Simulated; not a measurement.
# Rb2Cl6Mn, LDA +U: a self-consistent calculation at fixed positions

Program: an electronic-structure code (development build), plane waves with its own PAW datasets. The cell matches entry 1526814 of the Crystallography Open Database, at 0.977 times its volume per atom.

## Input

Lengths are in Å, energies in eV and positions fractional. Keys for the starting density, mixing and convergence are left out.

```yaml
crystal:
  lattice:
    - [0.0, 4.88038707, 4.88038707]
    - [4.88038707, 0.0, 4.88038707]
    - [4.88038707, 4.88038707, 0.0]
  atoms:
    - { symbol: Rb, position: [0.25, 0.25, 0.25] }
    - { symbol: Rb, position: [0.75, 0.75, 0.75] }
    - { symbol: Cl, position: [0.768, 0.232, 0.232] }
    - { symbol: Cl, position: [0.232, 0.768, 0.232] }
    - { symbol: Cl, position: [0.232, 0.768, 0.768] }
    - { symbol: Cl, position: [0.768, 0.232, 0.768] }
    - { symbol: Cl, position: [0.232, 0.232, 0.768] }
    - { symbol: Cl, position: [0.768, 0.768, 0.232] }
    - { symbol: Mn, position: [0.0, 0.0, 0.0] }
kpoints:
  mp_grid: { grid: [3, 3, 3], shift: [0.0, 0.0, 0.0] }
magnetization:
  spin_polarized: true
scf:
  occupations: { method: fermi_dirac }
hamiltonian:
  pseudopotentials: { kind: paw }
  xc: lda
  hubbard:
    projectors: all-electron-ortho-atomic
    sites: [{ species: Mn, l: d, u_eff: 6.81 }]
basis:
  ecutwfc: 420
```

## Result

- Free energy: -16455.9721 eV per cell, -1828.4413 eV per atom (its zero depends on the PAW datasets)
- Energy extrapolated to zero smearing: -16455.9526 eV per cell
- Valence electrons: 75
- k-points at the start of the run: 4
- Spin: collinear
- Total spin moment of the cell: about 3.0 μB

Electrons near each atom are the smooth valence density's integral over a sphere (radii in Å: Rb 1.40, Cl 1.28, Mn 1.40). The spheres may overlap, only waves up to 11 Å⁻¹ are summed, and the values aren't ionic charges. The spin moments are the program's own, from other spheres that don't overlap.

| Atom | Electrons | Spin moment, μB |
|---|---|---|
| Rb 1 | 7.44 | 0.00 |
| Rb 2 | 7.44 | 0.00 |
| Cl 3 | 6.19 | -0.11 |
| Cl 4 | 6.19 | -0.11 |
| Cl 5 | 6.19 | -0.11 |
| Cl 6 | 6.19 | -0.11 |
| Cl 7 | 6.19 | -0.11 |
| Cl 8 | 6.19 | -0.11 |
| Mn 9 | 14.78 | 3.56 |

Eigenvalues of the Hubbard occupation matrices (spin up; spin down):

- Mn 9 3d: 0.78 0.78 1.00 1.00 1.00; 0.06 0.06 0.06 0.25 0.25

Long-wave Fourier components of the smooth valence density, as its integral over the cell times exp(-iG·r), in electrons:

| h k l | d, Å | Re | Im |
|---|---|---|---|
| 0 0 1 | 5.635 | 17.0 | 0.00 |
| 0 1 0 | 5.635 | 17.0 | 0.00 |
| 1 0 0 | 5.635 | 17.0 | 0.00 |
| 1 1 1 | 5.635 | 17.0 | 0.00 |
| 0 1 1 | 4.880 | 10.8 | 0.00 |
| 1 0 1 | 4.880 | 10.8 | 0.00 |
| 1 1 0 | 4.880 | 10.8 | 0.00 |
| 0 1 -1 | 3.451 | 12.8 | 0.00 |
| 1 0 -1 | 3.451 | 12.8 | 0.00 |
| 1 1 2 | 3.451 | 12.8 | 0.00 |
| 1 2 1 | 3.451 | 12.8 | 0.00 |
| 1 -1 0 | 3.451 | 12.8 | 0.00 |
| 2 1 1 | 3.451 | 12.8 | 0.00 |
| 0 1 2 | 2.943 | 9.33 | 0.00 |

This state isn't known to be the ground state.
